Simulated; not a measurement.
# S4In2Zn, a composed functional: a self-consistent calculation at fixed positions

Program: an electronic-structure code (development build), plane waves with its own PAW datasets. The cell is a known structure type with other elements put in, at an estimated volume. It was generated, and needn't be a real material.

## Input

Lengths are in Å, energies in eV and positions fractional. Keys for the starting density, mixing and convergence are left out.

```yaml
crystal:
  lattice:
    - [0.0, 5.435988, 0.0]
    - [5.435988, 0.0, 0.0]
    - [2.717994, 2.717994, -5.435036]
  atoms:
    - { symbol: S, position: [0.35, 0.39, 0.74] }
    - { symbol: S, position: [0.61, 0.09, 0.26] }
    - { symbol: S, position: [0.91, 0.87, 0.74] }
    - { symbol: S, position: [0.13, 0.65, 0.26] }
    - { symbol: In, position: [0.75, 0.25, 0.5] }
    - { symbol: Zn, position: [0.0, 0.0, 0.0] }
    - { symbol: In, position: [0.5, 0.5, 0.0] }
kpoints:
  mp_grid: { grid: [4, 4, 4], shift: [0.0, 0.0, 0.0] }
magnetization:
  spin_polarized: false
scf:
  occupations: { method: fermi_dirac }
  lower_state_search: "off"
hamiltonian:
  pseudopotentials: { kind: paw }
  xc: { exchange: pbe, correlation: lda }
basis:
  ecutwfc: 420
```

## Result

- Free energy: -18339.3492 eV per cell, -2619.9070 eV per atom (its zero depends on the PAW datasets)
- Energy extrapolated to zero smearing: -18339.3492 eV per cell
- Valence electrons: 62
- k-points at the start of the run: 14
- Spin: not polarised

Electrons near each atom are the smooth valence density's integral over a sphere (radii in Å: S 1.32, In 1.40, Zn 1.40). The spheres may overlap, only waves up to 11 Å⁻¹ are summed, and the values aren't ionic charges.

| Atom | Electrons |
|---|---|
| S 1 | 5.44 |
| S 2 | 5.44 |
| S 3 | 5.44 |
| S 4 | 5.44 |
| In 5 | 11.58 |
| Zn 6 | 11.49 |
| In 7 | 11.61 |

Long-wave Fourier components of the smooth valence density, as the integral over the cell of the density times exp(-iG·r), in electrons:

| h k l | d, Å | Re | Im |
|---|---|---|---|
| 0 0 1 | 5.435 | 9.27 | 0.00 |
| 0 1 0 | 4.862 | 0.82 | -8.46 |
| 0 1 1 | 4.862 | 0.82 | 8.46 |
| 1 0 0 | 4.862 | 0.82 | 8.46 |
| 1 0 1 | 4.862 | 0.82 | -8.46 |
| 1 1 1 | 3.844 | 9.15 | 0.00 |
| 1 -1 0 | 3.844 | 9.15 | 0.00 |
| 1 1 0 | 3.138 | 24.4 | 11.4 |
| 1 1 2 | 3.138 | 24.4 | -11.4 |
| 1 -1 1 | 3.138 | 24.4 | 11.4 |
| 1 -1 -1 | 3.138 | 24.4 | -11.4 |
| 0 1 2 | 3.015 | 0.39 | -8.29 |
| 0 1 -1 | 3.015 | 0.39 | 8.29 |
| 1 0 2 | 3.015 | 0.39 | 8.29 |

This state isn't known to be the ground state.
